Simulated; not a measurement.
# Mo2Sn4, PBE: a self-consistent calculation at fixed positions

Program: an electronic-structure code (development build), plane waves with its own PAW datasets. The cell is a known structure type with other elements put in, at an estimated volume. It was generated, and needn't be a real material.

## Input

Lengths are in Å, energies in eV and positions fractional. Keys for the starting density, mixing and convergence are left out.

```yaml
crystal:
  lattice:
    - [1.655531, 2.867462, 0.0]
    - [-1.655531, 2.867462, 0.0]
    - [0.0, 0.0, 13.015177]
  atoms:
    - { symbol: Mo, position: [0.33333, 0.33334, 0.25] }
    - { symbol: Mo, position: [0.66666, 0.66667, 0.75] }
    - { symbol: Sn, position: [0.33333, 0.33334, 0.625] }
    - { symbol: Sn, position: [0.66666, 0.66667, 0.125] }
    - { symbol: Sn, position: [0.33333, 0.33334, 0.875] }
    - { symbol: Sn, position: [0.66667, 0.66667, 0.375] }
kpoints:
  mp_grid: { grid: [6, 6, 2], shift: [0.0, 0.0, 0.0] }
magnetization:
  spin_polarized: false
scf:
  occupations: { method: gaussian, width: 0.0147 }
  lower_state_search: "off"
hamiltonian:
  pseudopotentials: { kind: paw }
  xc: pbe
basis:
  ecutwfc: 420
```

## Result

- Free energy: -34001.9096 eV per cell, -5666.9849 eV per atom (its zero depends on the PAW datasets)
- Energy extrapolated to zero smearing: -34001.9085 eV per cell
- Valence electrons: 84
- k-points at the start of the run: 14
- Spin: not polarised

Electrons near each atom are the smooth valence density's integral over a sphere (radii in Å: Mo 1.40, Sn 1.40). The spheres may overlap, only waves up to 11 Å⁻¹ are summed, and the values aren't ionic charges.

| Atom | Electrons |
|---|---|
| Mo 1 | 13.35 |
| Mo 2 | 13.35 |
| Sn 3 | 12.62 |
| Sn 4 | 12.62 |
| Sn 5 | 12.62 |
| Sn 6 | 12.62 |

Long-wave Fourier components of the smooth valence density, as its integral over the cell times exp(-iG·r), in electrons:

| h k l | d, Å | Re | Im |
|---|---|---|---|
| 0 0 2 | 6.508 | -24.5 | 0.00 |
| 0 0 4 | 3.254 | -18.1 | 0.00 |
| 1 1 0 | 2.868 | -23.2 | 0.00 |
| 0 1 0 | 2.868 | -23.2 | 0.00 |
| 1 0 0 | 2.868 | -23.2 | 0.00 |
| 1 1 1 | 2.800 | -6.11 | 0.00 |
| 1 1 -1 | 2.800 | 6.11 | 0.00 |
| 0 1 1 | 2.800 | 6.11 | 0.00 |
| 0 1 -1 | 2.800 | -6.11 | 0.00 |
| 1 0 1 | 2.800 | 6.11 | 0.00 |
| 1 0 -1 | 2.800 | -6.11 | 0.00 |
| 1 1 2 | 2.624 | 6.67 | 0.00 |
| 1 1 -2 | 2.624 | 6.67 | 0.00 |
| 0 1 2 | 2.624 | 6.67 | 0.00 |

This state isn't known to be the ground state.
